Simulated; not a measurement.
# La2O2Te, a composed functional: a self-consistent calculation at fixed positions

Program: an electronic-structure code (development build), plane waves with its own PAW datasets. The cell is a known structure type with other elements put in, then strained and with its atoms displaced. It was generated, and needn't be a real material.

## Input

Lengths are in Å, energies in eV and positions fractional. Keys for the starting density, mixing and convergence are left out.

```yaml
crystal:
  lattice:
    - [0.022828, 4.107886, -0.022978]
    - [4.149324, 0.022828, 0.004633]
    - [2.078732, 2.101777, -6.613123]
  atoms:
    - { symbol: La, position: [0.41941, 0.322722, 0.323618] }
    - { symbol: La, position: [0.676122, 0.738168, 0.660255] }
    - { symbol: O, position: [0.239413, 0.723248, 0.510831] }
    - { symbol: O, position: [0.788623, 0.26258, 0.510873] }
    - { symbol: Te, position: [0.002293, 0.982929, 0.983305] }
kpoints:
  mp_grid: { grid: [5, 5, 3], shift: [0.5, 0.5, 0.0] }
magnetization:
  spin_polarized: false
scf:
  occupations: { method: fermi_dirac }
  lower_state_search: "off"
hamiltonian:
  pseudopotentials: { kind: paw }
  xc: { exchange: r2scan, correlation: pbe }
basis:
  ecutwfc: 500
```

## Result

- Free energy: -20670.1479 eV per cell, -4134.0296 eV per atom (its zero depends on the PAW datasets)
- Energy extrapolated to zero smearing: -20670.1479 eV per cell
- Valence electrons: 50
- k-points at the start of the run: 38
- Spin: not polarised

Electrons near each atom are the smooth valence density's integral over a sphere (radii in Å: La 1.40, O 0.95, Te 1.40). The spheres may overlap, only waves up to 11 Å⁻¹ are summed, and the values aren't ionic charges.

| Atom | Electrons |
|---|---|
| La 1 | 8.20 |
| La 2 | 8.41 |
| O 3 | 5.78 |
| O 4 | 5.82 |
| Te 5 | 14.20 |

Long-wave Fourier components of the smooth valence density, as the integral over the cell of the density times exp(-iG·r), in electrons:

| h k l | d, Å | Re | Im |
|---|---|---|---|
| 0 0 1 | 6.604 | -5.72 | 1.91 |
| 0 1 0 | 3.961 | 7.31 | 1.88 |
| 0 1 1 | 3.956 | 4.46 | 3.54 |
| 1 0 1 | 3.935 | 6.73 | 2.10 |
| 1 0 0 | 3.910 | 5.56 | 2.10 |
| 0 0 2 | 3.302 | 14.9 | 0.27 |
| 0 1 -1 | 3.023 | 18.3 | -1.74 |
| 1 0 2 | 3.020 | 18.5 | -0.05 |
| 0 1 2 | 3.016 | 15.7 | 2.33 |
| 1 0 -1 | 2.987 | 15.2 | -3.69 |
| 1 1 1 | 2.935 | 7.31 | -0.52 |
| 1 -1 0 | 2.903 | 6.71 | -0.63 |
| 1 1 2 | 2.689 | 13.2 | 2.24 |
| 1 1 0 | 2.676 | 13.5 | 1.99 |

This state isn't known to be the ground state.
